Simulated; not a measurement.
# ZnNa2N2, a composed functional: a self-consistent calculation at fixed positions

Program: an electronic-structure code (development build), plane waves with its own PAW datasets. The cell is a known structure type with other elements put in, at an estimated volume. It was generated, and needn't be a real material.

## Input

Lengths are in Å, energies in eV and positions fractional. Keys for the starting density, mixing and convergence are left out.

```yaml
crystal:
  lattice:
    - [0.0, 3.442141, 0.0]
    - [3.442141, 0.0, 0.0]
    - [1.72107, 1.72107, -6.079482]
  atoms:
    - { symbol: Zn, position: [0.0, 0.0, 0.0] }
    - { symbol: Na, position: [0.336, 0.336, 0.328] }
    - { symbol: Na, position: [0.664, 0.664, 0.672] }
    - { symbol: "N", position: [0.1455, 0.1455, 0.709] }
    - { symbol: "N", position: [0.8545, 0.8545, 0.291] }
kpoints:
  mp_grid: { grid: [5, 5, 3], shift: [0.0, 0.0, 0.0] }
magnetization:
  spin_polarized: false
scf:
  occupations: { method: fermi_dirac }
  lower_state_search: "off"
hamiltonian:
  pseudopotentials: { kind: paw }
  xc: { exchange: r2scan, correlation: pbe }
basis:
  ecutwfc: 500
```

## Result

- Free energy: -7069.1979 eV per cell, -1413.8396 eV per atom (its zero depends on the PAW datasets)
- Energy extrapolated to zero smearing: -7069.1309 eV per cell
- Valence electrons: 40
- k-points at the start of the run: 24
- Spin: not polarised

Electrons near each atom are the smooth valence density's integral over a sphere (radii in Å: Zn 1.40, Na 1.40, N 1.02). The spheres may overlap, only waves up to 11 Å⁻¹ are summed, and the values aren't ionic charges.

| Atom | Electrons |
|---|---|
| Zn 1 | 12.26 |
| Na 2 | 8.50 |
| Na 3 | 8.50 |
| N 4 | 4.70 |
| N 5 | 4.70 |

Long-wave Fourier components of the smooth valence density, as its integral over the cell times exp(-iG·r), in electrons:

| h k l | d, Å | Re | Im |
|---|---|---|---|
| 0 0 1 | 6.080 | 0.60 | 0.00 |
| 0 1 0 | 3.312 | 6.25 | 0.00 |
| 0 1 1 | 3.312 | 6.25 | 0.00 |
| 1 0 0 | 3.312 | 6.25 | 0.00 |
| 1 0 1 | 3.312 | 6.25 | 0.00 |
| 0 0 2 | 3.040 | -5.15 | 0.00 |
| 0 1 2 | 2.624 | 14.8 | 0.00 |
| 0 1 -1 | 2.624 | 14.8 | 0.00 |
| 1 0 2 | 2.624 | 14.8 | 0.00 |
| 1 0 -1 | 2.624 | 14.8 | 0.00 |
| 1 -1 0 | 2.434 | 25.0 | 0.00 |
| 1 1 1 | 2.434 | 24.9 | 0.00 |
| 1 1 0 | 2.260 | 0.23 | 0.00 |
| 1 1 2 | 2.260 | 0.23 | 0.00 |

This state isn't known to be the ground state.
